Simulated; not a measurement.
# S8Ti6Ho, a composed functional: a self-consistent calculation at fixed positions

Program: an electronic-structure code (development build), plane waves with its own PAW datasets. The cell is a known structure type with other elements put in, at an estimated volume. It was generated, and needn't be a real material.

## Input

Lengths are in Å, energies in eV and positions fractional. Keys for the starting density, mixing and convergence are left out.

```yaml
crystal:
  lattice:
    - [6.48459029, 0.0, 0.0]
    - [0.07084305, 6.48420165, 0.0]
    - [0.07084305, 0.07007579, 6.48382303]
  atoms:
    - { symbol: S, position: [0.2397, 0.2397, 0.2397] }
    - { symbol: S, position: [0.7603, 0.7603, 0.7603] }
    - { symbol: S, position: [0.3772, 0.1266, 0.7468] }
    - { symbol: S, position: [0.7468, 0.3772, 0.1266] }
    - { symbol: S, position: [0.1266, 0.7468, 0.3772] }
    - { symbol: S, position: [0.6228, 0.8734, 0.2532] }
    - { symbol: S, position: [0.2532, 0.6228, 0.8734] }
    - { symbol: S, position: [0.8734, 0.2532, 0.6228] }
    - { symbol: Ti, position: [0.225, 0.41815, 0.56046] }
    - { symbol: Ti, position: [0.56046, 0.225, 0.41815] }
    - { symbol: Ti, position: [0.41815, 0.56046, 0.225] }
    - { symbol: Ti, position: [0.775, 0.58185, 0.43954] }
    - { symbol: Ti, position: [0.43954, 0.775, 0.58185] }
    - { symbol: Ti, position: [0.58185, 0.43954, 0.775] }
    - { symbol: Ho, position: [0.0, 0.0, 0.0] }
kpoints:
  mp_grid: { grid: [3, 3, 3], shift: [0.0, 0.0, 0.0] }
magnetization:
  spin_polarized: false
scf:
  occupations: { method: fermi_dirac, width: 0.0254 }
  lower_state_search: "off"
hamiltonian:
  pseudopotentials: { kind: paw }
  xc:
    exchange: { pbe: { weight: 1.0, kappa: 1.012, mu: 0.2727 } }
    correlation: { pbe: { weight: 1.0, beta: 0.0432 } }
basis:
  ecutwfc: 420
```

## Result

- Free energy: -33890.5354 eV per cell, -2259.3690 eV per atom (its zero depends on the PAW datasets)
- Energy extrapolated to zero smearing: -33890.4841 eV per cell
- Valence electrons: 141
- k-points at the start of the run: 6
- Spin: not polarised

Electrons near each atom are the smooth valence density's integral over a sphere (radii in Å: S 1.32, Ti 1.40, Ho 1.40). The spheres may overlap, only waves up to 11 Å⁻¹ are summed, and the values aren't ionic charges.

| Atom | Electrons |
|---|---|
| S 1 | 5.56 |
| S 2 | 5.56 |
| S 3 | 5.51 |
| S 4 | 5.51 |
| S 5 | 5.51 |
| S 6 | 5.51 |
| S 7 | 5.51 |
| S 8 | 5.51 |
| Ti 9 | 11.27 |
| Ti 10 | 11.27 |
| Ti 11 | 11.27 |
| Ti 12 | 11.27 |
| Ti 13 | 11.27 |
| Ti 14 | 11.27 |
| Ho 15 | 18.88 |

Long-wave Fourier components of the smooth valence density, as its integral over the cell times exp(-iG·r), in electrons:

| h k l | d, Å | Re | Im |
|---|---|---|---|
| 0 1 0 | 6.484 | -15.9 | 0.00 |
| 1 0 0 | 6.484 | -15.9 | 0.00 |
| 0 0 1 | 6.484 | -15.9 | 0.00 |
| 0 1 1 | 4.610 | 23.1 | 0.00 |
| 1 0 1 | 4.610 | 23.1 | 0.00 |
| 1 1 0 | 4.610 | 23.1 | 0.00 |
| 0 1 -1 | 4.560 | 22.2 | 0.00 |
| 1 0 -1 | 4.560 | 22.2 | 0.00 |
| 1 -1 0 | 4.560 | 22.2 | 0.00 |
| 1 1 1 | 3.785 | 28.5 | 0.00 |
| 1 1 -1 | 3.730 | 19.6 | 0.00 |
| 1 -1 1 | 3.730 | 19.6 | 0.00 |
| 1 -1 -1 | 3.730 | 19.6 | 0.00 |
| 0 2 0 | 3.242 | 7.01 | 0.00 |

A later search on this cell and these settings reached a state 2.3 meV per atom lower, so the state above isn't the ground state.
